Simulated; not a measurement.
# PtK2Br6, r2SCAN: a self-consistent calculation at fixed positions

Program: an electronic-structure code (development build), plane waves with its own PAW datasets. The cell is strained, with displaced atoms. It was generated, and needn't be a real material.

## Input

Lengths are in Å, energies in eV and positions fractional. Keys for the starting density, mixing and convergence are left out.

```yaml
crystal:
  lattice:
    - [-0.03433, 5.160376, 5.293273]
    - [5.231947, -0.009968, 5.268912]
    - [5.137032, 5.0411, 0.084946]
  atoms:
    - { symbol: Pt, position: [0.981301, 0.029337, 0.055072] }
    - { symbol: K, position: [0.286375, 0.199847, 0.270048] }
    - { symbol: K, position: [0.699936, 0.798859, 0.689051] }
    - { symbol: Br, position: [0.756371, 0.27522, 0.168125] }
    - { symbol: Br, position: [0.268345, 0.715129, 0.25653] }
    - { symbol: Br, position: [0.223626, 0.769909, 0.795841] }
    - { symbol: Br, position: [0.736947, 0.186613, 0.8204] }
    - { symbol: Br, position: [0.302709, 0.255076, 0.760989] }
    - { symbol: Br, position: [0.794806, 0.762807, 0.22801] }
kpoints:
  mp_grid: { grid: [3, 3, 3], shift: [0.5, 0.5, 0.0] }
magnetization:
  spin_polarized: false
scf:
  occupations: { method: fermi_dirac, width: 0.0869 }
  lower_state_search: "off"
hamiltonian:
  pseudopotentials: { kind: paw }
  xc: r2scan
basis:
  ecutwfc: 500
```

## Result

- Free energy: -32384.2075 eV per cell, -3598.2453 eV per atom (its zero depends on the PAW datasets)
- Energy extrapolated to zero smearing: -32384.1873 eV per cell
- Valence electrons: 78
- k-points at the start of the run: 14
- Spin: not polarised

Electrons near each atom are the smooth valence density's integral over a sphere (radii in Å: Pt 1.40, K 1.40, Br 1.40). The spheres may overlap, only waves up to 11 Å⁻¹ are summed, and the values aren't ionic charges.

| Atom | Electrons |
|---|---|
| Pt 1 | 17.42 |
| K 2 | 7.79 |
| K 3 | 7.81 |
| Br 4 | 7.02 |
| Br 5 | 6.06 |
| Br 6 | 6.09 |
| Br 7 | 6.09 |
| Br 8 | 6.01 |
| Br 9 | 6.13 |

Long-wave Fourier components of the smooth valence density, as the integral over the cell of the density times exp(-iG·r), in electrons:

| h k l | d, Å | Re | Im |
|---|---|---|---|
| 1 0 0 | 6.052 | 11.2 | 1.61 |
| 0 1 0 | 6.013 | 20.9 | -2.41 |
| 1 1 1 | 5.996 | 19.5 | -5.16 |
| 0 0 1 | 5.867 | 18.5 | -5.54 |
| 1 1 0 | 5.237 | 11.2 | 4.24 |
| 0 1 1 | 5.200 | 9.94 | -8.65 |
| 1 0 1 | 5.104 | 12.1 | -3.84 |
| 1 2 1 | 3.712 | 14.4 | 1.46 |
| 2 1 1 | 3.695 | 15.7 | 3.69 |
| 1 -1 0 | 3.689 | 14.1 | 3.15 |
| 1 0 -1 | 3.668 | 15.8 | 9.14 |
| 0 1 -1 | 3.617 | 14.9 | -4.12 |
| 1 1 2 | 3.597 | 12.7 | -6.98 |
| 2 2 1 | 3.171 | 8.76 | -6.38 |

This state isn't known to be the ground state.
